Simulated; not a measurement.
# Ni2Mn4O8, r2SCAN: a self-consistent calculation at fixed positions

Program: an electronic-structure code (development build), plane waves with its own PAW datasets. The cell is a known structure type with other elements put in, at an estimated volume. It was generated, and needn't be a real material.

## Input

Lengths are in Å, energies in eV and positions fractional. Keys for the starting density, mixing and convergence are left out.

```yaml
crystal:
  lattice:
    - [0.0, 3.8989003, 3.8989003]
    - [3.8989003, 0.0, 3.8989003]
    - [3.8989003, 3.8989003, 0.0]
  atoms:
    - { symbol: Ni, position: [0.125, 0.125, 0.125] }
    - { symbol: Ni, position: [0.875, 0.875, 0.875] }
    - { symbol: Mn, position: [0.5, 0.5, 0.5] }
    - { symbol: Mn, position: [0.0, 0.5, 0.5] }
    - { symbol: Mn, position: [0.5, 0.5, 0.0] }
    - { symbol: Mn, position: [0.5, 0.0, 0.5] }
    - { symbol: O, position: [0.26409, 0.26409, 0.26409] }
    - { symbol: O, position: [0.29227, 0.73591, 0.73591] }
    - { symbol: O, position: [0.26409, 0.26409, 0.70773] }
    - { symbol: O, position: [0.73591, 0.29227, 0.73591] }
    - { symbol: O, position: [0.70773, 0.26409, 0.26409] }
    - { symbol: O, position: [0.73591, 0.73591, 0.73591] }
    - { symbol: O, position: [0.26409, 0.70773, 0.26409] }
    - { symbol: O, position: [0.73591, 0.73591, 0.29227] }
kpoints:
  mp_grid: { grid: [4, 4, 4], shift: [0.0, 0.0, 0.0] }
magnetization:
  spin_polarized: false
scf:
  occupations: { method: fermi_dirac }
  lower_state_search: "off"
hamiltonian:
  pseudopotentials: { kind: paw }
  xc: r2scan
basis:
  ecutwfc: 500
```

## Result

- Free energy: -31850.3483 eV per cell, -2275.0249 eV per atom (its zero depends on the PAW datasets)
- Energy extrapolated to zero smearing: -31850.0403 eV per cell
- Valence electrons: 144
- k-points at the start of the run: 8
- Spin: not polarised

Electrons near each atom are the smooth valence density's integral over a sphere (radii in Å: Ni 1.38, Mn 1.40, O 0.95). The spheres may overlap, only waves up to 11 Å⁻¹ are summed, and the values aren't ionic charges.

| Atom | Electrons |
|---|---|
| Ni 1 | 18.41 |
| Ni 2 | 18.41 |
| Mn 3 | 16.81 |
| Mn 4 | 16.81 |
| Mn 5 | 16.81 |
| Mn 6 | 16.81 |
| O 7 | 5.92 |
| O 8 | 5.92 |
| O 9 | 5.92 |
| O 10 | 5.92 |
| O 11 | 5.92 |
| O 12 | 5.92 |
| O 13 | 5.92 |
| O 14 | 5.92 |

Long-wave Fourier components of the smooth valence density, as its integral over the cell times exp(-iG·r), in electrons:

| h k l | d, Å | Re | Im |
|---|---|---|---|
| 0 0 1 | 4.502 | -8.31 | 0.00 |
| 0 1 0 | 4.502 | -8.31 | 0.00 |
| 1 0 0 | 4.502 | -8.31 | 0.00 |
| 1 1 1 | 4.502 | 8.31 | 0.00 |
| 0 1 -1 | 2.757 | 27.0 | 0.00 |
| 1 0 -1 | 2.757 | 27.0 | 0.00 |
| 1 1 2 | 2.757 | -27.0 | 0.00 |
| 1 2 1 | 2.757 | -27.0 | 0.00 |
| 1 -1 0 | 2.757 | 27.0 | 0.00 |
| 2 1 1 | 2.757 | -27.0 | 0.00 |
| 0 1 2 | 2.351 | -32.9 | 0.00 |
| 0 2 1 | 2.351 | -32.9 | 0.00 |
| 1 0 2 | 2.351 | -32.9 | 0.00 |
| 1 1 -1 | 2.351 | 32.9 | 0.00 |

This state isn't known to be the ground state.
